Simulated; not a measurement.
# EuB2Ir2, PBE: a self-consistent calculation at fixed positions

Program: an electronic-structure code (development build), plane waves with its own PAW datasets. The cell is a known structure type with other elements put in, then strained and with its atoms displaced. It was generated, and needn't be a real material.

## Input

Lengths are in Å, energies in eV and positions fractional. Keys for the starting density, mixing and convergence are left out.

```yaml
crystal:
  lattice:
    - [0.007327, 3.900921, -0.041773]
    - [3.866439, 0.007327, -0.040716]
    - [1.987394, 2.005945, -4.946719]
  atoms:
    - { symbol: Eu, position: [0.958519, 0.022382, 0.970678] }
    - { symbol: B, position: [0.352805, 0.347113, 0.250521] }
    - { symbol: B, position: [0.654897, 0.584143, 0.707833] }
    - { symbol: Ir, position: [0.709202, 0.261855, 0.519672] }
    - { symbol: Ir, position: [0.305664, 0.702924, 0.487635] }
kpoints:
  mp_grid: { grid: [5, 5, 4], shift: [0.0, 0.0, 0.0] }
magnetization:
  spin_polarized: false
scf:
  occupations: { method: fermi_dirac }
  lower_state_search: "off"
hamiltonian:
  pseudopotentials: { kind: paw }
  xc: pbe
basis:
  ecutwfc: 420
```

## Result

- Free energy: -32943.0603 eV per cell, -6588.6121 eV per atom (its zero depends on the PAW datasets)
- Energy extrapolated to zero smearing: -32942.6448 eV per cell
- Valence electrons: 57
- k-points at the start of the run: 51
- Spin: not polarised

Electrons near each atom are the smooth valence density's integral over a sphere (radii in Å: Eu 1.40, B 1.15, Ir 1.40). The spheres may overlap, only waves up to 11 Å⁻¹ are summed, and the values aren't ionic charges.

| Atom | Electrons |
|---|---|
| Eu 1 | 14.84 |
| B 2 | 2.66 |
| B 3 | 3.24 |
| Ir 4 | 16.55 |
| Ir 5 | 16.44 |

Long-wave Fourier components of the smooth valence density, as its integral over the cell times exp(-iG·r), in electrons:

| h k l | d, Å | Re | Im |
|---|---|---|---|
| 0 0 1 | 4.904 | -14.9 | 3.02 |
| 1 0 1 | 3.651 | 12.3 | 4.26 |
| 0 1 1 | 3.622 | 15.9 | 0.35 |
| 1 0 0 | 3.598 | 1.78 | 3.29 |
| 0 1 0 | 3.571 | 4.25 | -2.59 |
| 1 1 1 | 2.750 | -7.50 | 2.72 |
| 1 -1 0 | 2.741 | -5.44 | 5.38 |
| 1 0 2 | 2.532 | 6.32 | 5.25 |
| 0 1 2 | 2.522 | 3.13 | 2.23 |
| 1 0 -1 | 2.480 | 15.7 | 0.21 |
| 0 1 -1 | 2.471 | 10.2 | -2.18 |
| 0 0 2 | 2.452 | 20.7 | 1.56 |
| 1 1 2 | 2.430 | 22.0 | 3.73 |
| 1 -1 1 | 2.393 | 20.2 | 1.65 |

This state isn't known to be the ground state.
